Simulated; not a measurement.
# PtOs, a composed functional: a self-consistent calculation at fixed positions

Program: an electronic-structure code (development build), plane waves with its own PAW datasets. The cell is a known structure type with other elements put in, at an estimated volume. It was generated, and needn't be a real material.

## Input

Lengths are in Å, energies in eV and positions fractional. Keys for the starting density, mixing and convergence are left out.

```yaml
crystal:
  lattice:
    - [0.0, 2.31204195, 2.31204195]
    - [2.31204195, 0.0, 2.31204195]
    - [2.31204195, 2.31204195, 0.0]
  atoms:
    - { symbol: Pt, position: [0.0, 0.0, 0.0] }
    - { symbol: Os, position: [0.5, 0.5, 0.5], spin: 2.0 }
kpoints:
  mp_grid: { grid: [7, 7, 7], shift: [0, 0, 0] }
magnetization:
  spin_polarized: true
scf:
  occupations: { method: gaussian, width: 0.016 }
hamiltonian:
  pseudopotentials: { kind: paw }
  xc: { preset: r2scan0, exx: 0.071 }
basis:
  ecutwfc: 500
```

## Result

- Free energy: -23925.6912 eV per cell, -11962.8456 eV per atom (its zero depends on the PAW datasets)
- Energy extrapolated to zero smearing: -23925.6912 eV per cell
- Valence electrons: 34
- k-points at the start of the run: 20
- Spin: collinear
- Total spin moment of the cell: about -0.7 μB

Electrons near each atom are the smooth valence density's integral over a sphere (radii in Å: Pt 1.40, Os 1.40). The spheres may overlap, only waves up to 11 Å⁻¹ are summed, and the values aren't ionic charges. The spin moments are the program's own, from other spheres that don't overlap.

| Atom | Electrons | Spin moment, μB |
|---|---|---|
| Pt 1 | 18.52 | -0.20 |
| Os 2 | 16.27 | -0.42 |

Long-wave Fourier components of the smooth valence density, as its integral over the cell times exp(-iG·r), in electrons:

| h k l | d, Å | Re | Im |
|---|---|---|---|
| 0 0 1 | 2.670 | 1.60 | 0.00 |
| 0 1 0 | 2.670 | 1.60 | 0.00 |
| 1 0 0 | 2.670 | 1.60 | 0.00 |
| 1 1 1 | 2.670 | 1.60 | 0.00 |
| 0 1 1 | 2.312 | 14.6 | 0.00 |
| 1 0 1 | 2.312 | 14.6 | 0.00 |
| 1 1 0 | 2.312 | 14.6 | 0.00 |
| 0 1 -1 | 1.635 | 7.48 | 0.00 |
| 1 0 -1 | 1.635 | 7.48 | 0.00 |
| 1 1 2 | 1.635 | 7.48 | 0.00 |
| 1 -1 0 | 1.635 | 7.48 | 0.00 |
| 1 2 1 | 1.635 | 7.48 | 0.00 |
| 2 1 1 | 1.635 | 7.48 | 0.00 |
| 0 1 2 | 1.394 | 0.64 | 0.00 |

This state isn't known to be the ground state.
